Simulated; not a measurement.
# Fe6Ge6Mg, PBE: a self-consistent calculation at fixed positions

Program: an electronic-structure code (development build), plane waves with its own PAW datasets. The cell is disordered. It was generated, and needn't be a real material.

## Input

Lengths are in Å, energies in eV and positions fractional. Keys for the starting density, mixing and convergence are left out.

```yaml
crystal:
  lattice:
    - [5.206437, 0.585885, -0.393392]
    - [0.406386, 5.960068, 0.130845]
    - [0.181374, -0.406454, 6.256626]
  atoms:
    - { symbol: Fe, position: [0.557583, 0.332339, 0.927043] }
    - { symbol: Fe, position: [0.181514, 0.943375, 0.482501] }
    - { symbol: Fe, position: [0.426729, 0.818582, 0.832763] }
    - { symbol: Fe, position: [0.522947, 0.599901, 0.255121] }
    - { symbol: Fe, position: [0.744815, 0.515062, 0.623818] }
    - { symbol: Fe, position: [0.092483, 0.636033, 0.012458] }
    - { symbol: Ge, position: [0.785953, 0.976755, 0.68915] }
    - { symbol: Ge, position: [0.430932, 0.254379, 0.550909] }
    - { symbol: Mg, position: [0.096351, 0.232332, 0.834448] }
    - { symbol: Ge, position: [0.751719, 0.926147, 0.306989] }
    - { symbol: Ge, position: [0.886079, 0.274457, 0.225902] }
    - { symbol: Ge, position: [0.340432, 0.138981, 0.188115] }
    - { symbol: Ge, position: [0.109764, 0.550761, 0.401666] }
kpoints:
  mp_grid: { grid: [4, 3, 3], shift: [0.5, 0.5, 0.0] }
magnetization:
  spin_polarized: false
scf:
  occupations: { method: fermi_dirac }
  lower_state_search: "off"
hamiltonian:
  pseudopotentials: { kind: paw }
  xc: pbe
basis:
  ecutwfc: 420
```

## Result

- Free energy: -54566.7155 eV per cell, -4197.4397 eV per atom (its zero depends on the PAW datasets)
- Energy extrapolated to zero smearing: -54566.3091 eV per cell
- Valence electrons: 190
- k-points at the start of the run: 18
- Spin: not polarised

Electrons near each atom are the smooth valence density's integral over a sphere (radii in Å: Fe 1.40, Ge 1.40, Mg 1.40). The spheres may overlap, only waves up to 11 Å⁻¹ are summed, and the values aren't ionic charges.

| Atom | Electrons |
|---|---|
| Fe 1 | 15.77 |
| Fe 2 | 15.87 |
| Fe 3 | 15.39 |
| Fe 4 | 15.72 |
| Fe 5 | 15.65 |
| Fe 6 | 15.36 |
| Ge 7 | 13.19 |
| Ge 8 | 13.45 |
| Mg 9 | 9.44 |
| Ge 10 | 13.30 |
| Ge 11 | 13.36 |
| Ge 12 | 13.35 |
| Ge 13 | 13.33 |

Long-wave Fourier components of the smooth valence density, as the integral over the cell of the density times exp(-iG·r), in electrons:

| h k l | d, Å | Re | Im |
|---|---|---|---|
| 0 0 1 | 6.260 | -10.6 | -7.64 |
| 0 1 0 | 5.878 | -4.93 | -5.35 |
| 1 0 0 | 5.165 | -11.7 | -1.84 |
| 0 1 -1 | 4.355 | -9.97 | -9.38 |
| 1 1 0 | 4.269 | 3.52 | -0.44 |
| 0 1 1 | 4.218 | -10.6 | 1.70 |
| 1 0 -1 | 4.079 | -0.77 | 1.50 |
| 1 0 1 | 3.896 | -12.6 | -13.2 |
| 1 1 -1 | 3.633 | -0.80 | -0.03 |
| 1 -1 0 | 3.581 | -2.54 | -10.8 |
| 1 1 1 | 3.429 | 7.67 | 4.46 |
| 0 0 2 | 3.130 | -10.7 | 8.61 |
| 1 -1 -1 | 3.126 | -21.9 | 9.98 |
| 1 -1 1 | 3.091 | -5.36 | 7.99 |

This state isn't known to be the ground state. Spin polarisation was switched off, and a magnetic state may lie much lower.
